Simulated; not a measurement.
# K4P4Na2Sb2, PBE: a self-consistent calculation at fixed positions

Program: an electronic-structure code (development build), plane waves with its own PAW datasets. The cell is a known structure type with other elements put in, then strained and with its atoms displaced. It was generated, and needn't be a real material.

## Input

Lengths are in Å, energies in eV and positions fractional. Keys for the starting density, mixing and convergence are left out.

```yaml
crystal:
  lattice:
    - [0.022454, -0.018548, 6.868366]
    - [6.871186, 0.019682, 0.022527]
    - [3.446413, 7.666237, -3.443764]
  atoms:
    - { symbol: K, position: [0.808605, 0.448637, 0.636729] }
    - { symbol: K, position: [0.201177, 0.546194, 0.403914] }
    - { symbol: K, position: [0.708734, 0.074444, 0.394374] }
    - { symbol: K, position: [0.347451, 0.936058, 0.659662] }
    - { symbol: P, position: [0.607651, 0.54902, 0.231672] }
    - { symbol: P, position: [0.378947, 0.366757, 0.805548] }
    - { symbol: P, position: [0.868053, 0.81687, 0.796255] }
    - { symbol: P, position: [0.069886, 0.20886, 0.166435] }
    - { symbol: Na, position: [0.210891, 0.976945, 0.980326] }
    - { symbol: Na, position: [0.766834, 0.993326, 0.000878] }
    - { symbol: Sb, position: [0.722682, 0.502005, 0.027789] }
    - { symbol: Sb, position: [0.251538, 0.488077, 0.992942] }
kpoints:
  mp_grid: { grid: [3, 3, 3], shift: [0.0, 0.0, 0.0] }
magnetization:
  spin_polarized: false
scf:
  occupations: { method: fermi_dirac, width: 0.1002 }
  lower_state_search: "off"
hamiltonian:
  pseudopotentials: { kind: paw }
  xc: pbe
total_charge: -2
basis:
  ecutwfc: 420
```

## Result

- Free energy: -25105.4034 eV per cell, -2092.1170 eV per atom (its zero depends on the PAW datasets)
- Energy extrapolated to zero smearing: -25105.3103 eV per cell
- Valence electrons: 106
- k-points at the start of the run: 14
- Spin: not polarised

Electrons near each atom are the smooth valence density's integral over a sphere (radii in Å: K 1.40, P 1.39, Na 1.40, Sb 1.40). The spheres may overlap, only waves up to 11 Å⁻¹ are summed, and the values aren't ionic charges.

| Atom | Electrons |
|---|---|
| K 1 | 7.88 |
| K 2 | 7.87 |
| K 3 | 7.91 |
| K 4 | 7.88 |
| P 5 | 4.55 |
| P 6 | 4.42 |
| P 7 | 4.36 |
| P 8 | 4.41 |
| Na 9 | 8.32 |
| Na 10 | 8.34 |
| Sb 11 | 13.25 |
| Sb 12 | 13.17 |

Long-wave Fourier components of the smooth valence density, as its integral over the cell times exp(-iG·r), in electrons:

| h k l | d, Å | Re | Im |
|---|---|---|---|
| 0 0 1 | 7.647 | 26.9 | 2.82 |
| 0 1 1 | 6.281 | -13.0 | 4.86 |
| 1 0 -1 | 6.278 | -2.93 | -0.71 |
| 0 1 0 | 6.254 | -14.3 | -1.99 |
| 1 0 0 | 6.253 | -0.43 | 2.08 |
| 1 1 0 | 4.874 | 3.93 | 1.10 |
| 1 -1 -1 | 4.842 | 7.30 | -0.09 |
| 1 1 1 | 4.110 | 8.90 | -6.20 |
| 1 1 -1 | 4.109 | -1.31 | 2.79 |
| 0 1 2 | 4.106 | -7.30 | 4.14 |
| 1 -1 -2 | 4.105 | 14.1 | 4.70 |
| 1 0 -2 | 4.104 | -3.68 | -1.32 |
| 1 0 1 | 4.083 | 5.82 | -2.49 |
| 0 1 -1 | 4.083 | -2.23 | -3.95 |

This state isn't known to be the ground state.
